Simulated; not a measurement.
# Na2F2, r2SCAN: a self-consistent calculation at fixed positions

Program: an electronic-structure code (development build), plane waves with its own PAW datasets. The cell is strained, with displaced atoms. It was generated, and needn't be a real material.

## Input

Lengths are in Å, energies in eV and positions fractional. Keys for the starting density, mixing and convergence are left out.

```yaml
crystal:
  lattice:
    - [-2.25821, 4.505744, 2.232762]
    - [2.28181, -0.003035, 2.262432]
    - [2.270435, 2.254815, 0.00834]
  atoms:
    - { symbol: Na, position: [0.003795, 0.948241, 0.011112] }
    - { symbol: Na, position: [0.494209, 0.469956, 0.032881] }
    - { symbol: F, position: [0.244263, 0.736751, 0.506019] }
    - { symbol: F, position: [0.764983, 0.223981, 0.482115] }
kpoints:
  mp_grid: { grid: [4, 7, 7], shift: [0.0, 0.0, 0.5] }
magnetization:
  spin_polarized: false
scf:
  occupations: { method: fermi_dirac }
  lower_state_search: "off"
hamiltonian:
  pseudopotentials: { kind: paw }
  xc: r2scan
basis:
  ecutwfc: 500
```

## Result

- Free energy: -4602.6602 eV per cell, -1150.6650 eV per atom (its zero depends on the PAW datasets)
- Energy extrapolated to zero smearing: -4602.6602 eV per cell
- Valence electrons: 32
- k-points at the start of the run: 99
- Spin: not polarised

Electrons near each atom are the smooth valence density's integral over a sphere (radii in Å: Na 1.40, F 0.96). The spheres may overlap, only waves up to 11 Å⁻¹ are summed, and the values aren't ionic charges.

| Atom | Electrons |
|---|---|
| Na 1 | 8.63 |
| Na 2 | 8.50 |
| F 3 | 6.77 |
| F 4 | 6.76 |

Long-wave Fourier components of the smooth valence density, as its integral over the cell times exp(-iG·r), in electrons:

| h k l | d, Å | Re | Im |
|---|---|---|---|
| 1 0 0 | 5.193 | 0.89 | -0.49 |
| 0 1 1 | 2.741 | -1.41 | 1.54 |
| 0 1 0 | 2.727 | 0.20 | 0.90 |
| 1 0 1 | 2.720 | 0.17 | 0.49 |
| 1 -1 0 | 2.619 | 2.04 | -1.56 |
| 1 1 1 | 2.614 | 2.25 | 0.21 |
| 0 0 1 | 2.602 | 2.22 | -2.11 |
| 2 0 0 | 2.596 | 2.41 | 0.75 |
| 1 -1 -1 | 2.270 | 20.3 | -2.99 |
| 2 0 1 | 2.255 | 20.6 | -1.64 |
| 1 1 0 | 2.251 | 20.2 | 3.87 |
| 2 -1 0 | 2.080 | -1.73 | -1.11 |
| 2 1 1 | 2.069 | -0.23 | 0.82 |
| 1 0 -1 | 2.065 | -1.00 | -0.99 |

This state isn't known to be the ground state.
